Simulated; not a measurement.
# Pt3KZn, r2SCAN: a self-consistent calculation at fixed positions

Program: an electronic-structure code (development build), plane waves with its own PAW datasets. The cell is a known structure type with other elements put in, at an estimated volume. It was generated, and needn't be a real material.

## Input

Lengths are in Å, energies in eV and positions fractional. Keys for the starting density, mixing and convergence are left out.

```yaml
crystal:
  lattice:
    - [4.410028, 0.0, 0.0]
    - [0.0, 4.410028, 0.0]
    - [0.0, 0.0, 4.410028]
  atoms:
    - { symbol: Pt, position: [0.5, 0.0, 0.0] }
    - { symbol: Pt, position: [0.0, 0.5, 0.0] }
    - { symbol: Pt, position: [0.0, 0.0, 0.5] }
    - { symbol: K, position: [0.5, 0.5, 0.5] }
    - { symbol: Zn, position: [0.0, 0.0, 0.0] }
kpoints:
  mp_grid: { grid: [4, 4, 4], shift: [0.5, 0.5, 0.5] }
magnetization:
  spin_polarized: false
scf:
  occupations: { method: gaussian, width: 0.0194 }
  lower_state_search: "off"
hamiltonian:
  pseudopotentials: { kind: paw }
  xc: r2scan
basis:
  ecutwfc: 500
```

## Result

- Free energy: -42475.0786 eV per cell, -8495.0157 eV per atom (its zero depends on the PAW datasets)
- Energy extrapolated to zero smearing: -42475.0767 eV per cell
- Valence electrons: 75
- k-points at the start of the run: 4
- Spin: not polarised

Electrons near each atom are the smooth valence density's integral over a sphere (radii in Å: Pt 1.40, K 1.40, Zn 1.40). The spheres may overlap, only waves up to 11 Å⁻¹ are summed, and the values aren't ionic charges.

| Atom | Electrons |
|---|---|
| Pt 1 | 17.15 |
| Pt 2 | 17.15 |
| Pt 3 | 17.15 |
| K 4 | 8.02 |
| Zn 5 | 13.57 |

Long-wave Fourier components of the smooth valence density, as its integral over the cell times exp(-iG·r), in electrons:

| h k l | d, Å | Re | Im |
|---|---|---|---|
| 0 0 1 | 4.410 | 17.4 | 0.00 |
| 0 1 0 | 4.410 | 17.4 | 0.00 |
| 1 0 0 | 4.410 | 17.4 | 0.00 |
| 0 1 1 | 3.118 | 2.51 | 0.00 |
| 0 1 -1 | 3.118 | 2.51 | 0.00 |
| 1 0 1 | 3.118 | 2.51 | 0.00 |
| 1 0 -1 | 3.118 | 2.51 | 0.00 |
| 1 1 0 | 3.118 | 2.51 | 0.00 |
| 1 -1 0 | 3.118 | 2.51 | 0.00 |
| 1 1 1 | 2.546 | -24.1 | 0.00 |
| 1 1 -1 | 2.546 | -24.1 | 0.00 |
| 1 -1 1 | 2.546 | -24.1 | 0.00 |
| 1 -1 -1 | 2.546 | -24.1 | 0.00 |
| 0 0 2 | 2.205 | 33.0 | 0.00 |

This state isn't known to be the ground state.
